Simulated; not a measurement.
# Ag8Lu2, LDA: a self-consistent calculation at fixed positions

Program: an electronic-structure code (development build), plane waves with its own PAW datasets. The cell is strained, with displaced atoms. It was generated, and needn't be a real material.

## Input

Lengths are in Å, energies in eV and positions fractional. Keys for the starting density, mixing and convergence are left out.

```yaml
crystal:
  lattice:
    - [-3.294748, 3.085858, 6.063203]
    - [3.261003, -3.367615, 2.153671]
    - [3.308094, 3.397834, -2.180735]
  atoms:
    - { symbol: Ag, position: [0.206852, 0.993043, 0.598658] }
    - { symbol: Ag, position: [0.695052, 0.500445, 0.600155] }
    - { symbol: Ag, position: [0.100263, 0.512241, 0.806048] }
    - { symbol: Ag, position: [0.604905, 0.007373, 0.806521] }
    - { symbol: Ag, position: [0.308723, 0.515335, 0.42968] }
    - { symbol: Ag, position: [0.810165, 0.999514, 0.400481] }
    - { symbol: Ag, position: [0.389907, 0.002928, 0.188248] }
    - { symbol: Ag, position: [0.903618, 0.503026, 0.201885] }
    - { symbol: Lu, position: [0.00289, 0.99586, 0.000418] }
    - { symbol: Lu, position: [0.494489, 0.50176, 0.987474] }
kpoints:
  mp_grid: { grid: [3, 4, 4], shift: [0.0, 0.0, 0.0] }
magnetization:
  spin_polarized: false
scf:
  occupations: { method: gaussian, width: 0.0624 }
  lower_state_search: "off"
hamiltonian:
  pseudopotentials: { kind: paw }
  xc: lda
basis:
  ecutwfc: 420
```

## Result

- Free energy: -88653.3120 eV per cell, -8865.3312 eV per atom (its zero depends on the PAW datasets)
- Energy extrapolated to zero smearing: -88653.3086 eV per cell
- Valence electrons: 202
- k-points at the start of the run: 26
- Spin: not polarised

Electrons near each atom are the smooth valence density's integral over a sphere (radii in Å: Ag 1.40, Lu 1.40). The spheres may overlap, only waves up to 11 Å⁻¹ are summed, and the values aren't ionic charges.

| Atom | Electrons |
|---|---|
| Ag 1 | 18.21 |
| Ag 2 | 18.17 |
| Ag 3 | 18.19 |
| Ag 4 | 18.19 |
| Ag 5 | 18.21 |
| Ag 6 | 18.15 |
| Ag 7 | 18.19 |
| Ag 8 | 18.17 |
| Lu 9 | 23.01 |
| Lu 10 | 23.00 |

Long-wave Fourier components of the smooth valence density, as its integral over the cell times exp(-iG·r), in electrons:

| h k l | d, Å | Re | Im |
|---|---|---|---|
| 1 0 0 | 6.767 | 0.14 | -2.43 |
| 1 0 -1 | 4.879 | -0.67 | 4.01 |
| 0 1 0 | 4.823 | 0.08 | 3.62 |
| 0 0 1 | 4.681 | 10.5 | 4.02 |
| 1 -1 0 | 4.640 | 9.53 | -2.49 |
| 0 1 -1 | 3.999 | 2.76 | 2.65 |
| 1 1 -1 | 3.597 | 9.26 | -1.41 |
| 2 0 -1 | 3.491 | 8.98 | -1.48 |
| 1 1 0 | 3.467 | 13.8 | 1.31 |
| 2 0 0 | 3.383 | 9.13 | 3.40 |
| 1 -1 1 | 3.306 | 5.93 | -1.30 |
| 1 -1 -1 | 3.284 | 9.28 | -1.63 |
| 1 0 1 | 3.280 | 1.77 | -3.90 |
| 2 -1 0 | 3.269 | -3.78 | 0.96 |

This state isn't known to be the ground state.
